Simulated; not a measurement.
# Cs4Ga2As4, a composed functional: a self-consistent calculation at fixed positions

Program: an electronic-structure code (development build), plane waves with its own PAW datasets. The cell is a known structure type with other elements put in, at an estimated volume. It was generated, and needn't be a real material.

## Input

Lengths are in Å, energies in eV and positions fractional. Keys for the starting density, mixing and convergence are left out.

```yaml
crystal:
  lattice:
    - [0.0, 0.0, 6.894916]
    - [7.267279, -3.8342, 3.447458]
    - [7.267279, 3.8342, -3.447458]
  atoms:
    - { symbol: Cs, position: [0.34, 0.0129, 0.6929] }
    - { symbol: Cs, position: [0.66, 0.9871, 0.3071] }
    - { symbol: Cs, position: [0.16, 0.6929, 0.0129] }
    - { symbol: Cs, position: [0.84, 0.3071, 0.9871] }
    - { symbol: Ga, position: [0.25, 0.5, 0.5] }
    - { symbol: Ga, position: [0.75, 0.5, 0.5] }
    - { symbol: As, position: [0.3252, 0.773, 0.4234] }
    - { symbol: As, position: [0.6748, 0.227, 0.5766] }
    - { symbol: As, position: [0.1748, 0.4234, 0.773] }
    - { symbol: As, position: [0.8252, 0.5766, 0.227] }
kpoints:
  mp_grid: { grid: [2, 2, 2], shift: [0, 0, 0] }
magnetization:
  spin_polarized: false
scf:
  occupations: { method: fermi_dirac }
hamiltonian:
  pseudopotentials: { kind: paw }
  xc:
    exchange: pbe
    correlation: pbe
    exx: [{ coeff: 0.162, omega: 0.596 }, { coeff: 0.033 }]
basis:
  ecutwfc: 420
```

## Result

The hybrid ran on the mesh above. Its free energy and density were then corrected to a 4×3×3 mesh, by adding the change that a PBE run showed between the two meshes.

- Free energy: -49692.3949 eV per cell, -4969.2395 eV per atom (its zero depends on the PAW datasets)
- Valence electrons: 122
- k-points at the start of the run: 5
- Spin: not polarised

Electrons near each atom are the smooth valence density's integral over a sphere (radii in Å: Cs 1.40, Ga 1.40, As 1.40). The spheres may overlap, only waves up to 11 Å⁻¹ are summed, and the values aren't ionic charges.

| Atom | Electrons |
|---|---|
| Cs 1 | 6.69 |
| Cs 2 | 6.69 |
| Cs 3 | 6.69 |
| Cs 4 | 6.69 |
| Ga 5 | 11.92 |
| Ga 6 | 11.92 |
| As 7 | 13.94 |
| As 8 | 13.94 |
| As 9 | 13.94 |
| As 10 | 13.94 |

Long-wave Fourier components of the smooth valence density, as its integral over the cell times exp(-iG·r), in electrons:

| h k l | d, Å | Re | Im |
|---|---|---|---|
| 0 1 1 | 7.267 | 34.7 | 0.00 |
| 0 0 1 | 6.782 | -35.4 | 0.00 |
| 0 1 0 | 6.782 | -35.4 | 0.00 |
| 1 0 -2 | 4.189 | -24.8 | 0.00 |
| 1 1 1 | 4.189 | -24.8 | 0.00 |
| 1 2 0 | 4.189 | 24.8 | 0.00 |
| 1 -1 -1 | 4.189 | 24.8 | 0.00 |
| 0 1 2 | 4.096 | -24.2 | 0.00 |
| 0 2 1 | 4.096 | -24.2 | 0.00 |
| 0 1 -1 | 3.834 | -14.6 | 0.00 |
| 0 2 2 | 3.634 | -29.5 | 0.00 |
| 2 1 -1 | 3.447 | 40.0 | 0.00 |
| 0 0 2 | 3.391 | 12.4 | 0.00 |
| 0 2 0 | 3.391 | 12.4 | 0.00 |

This state isn't known to be the ground state.
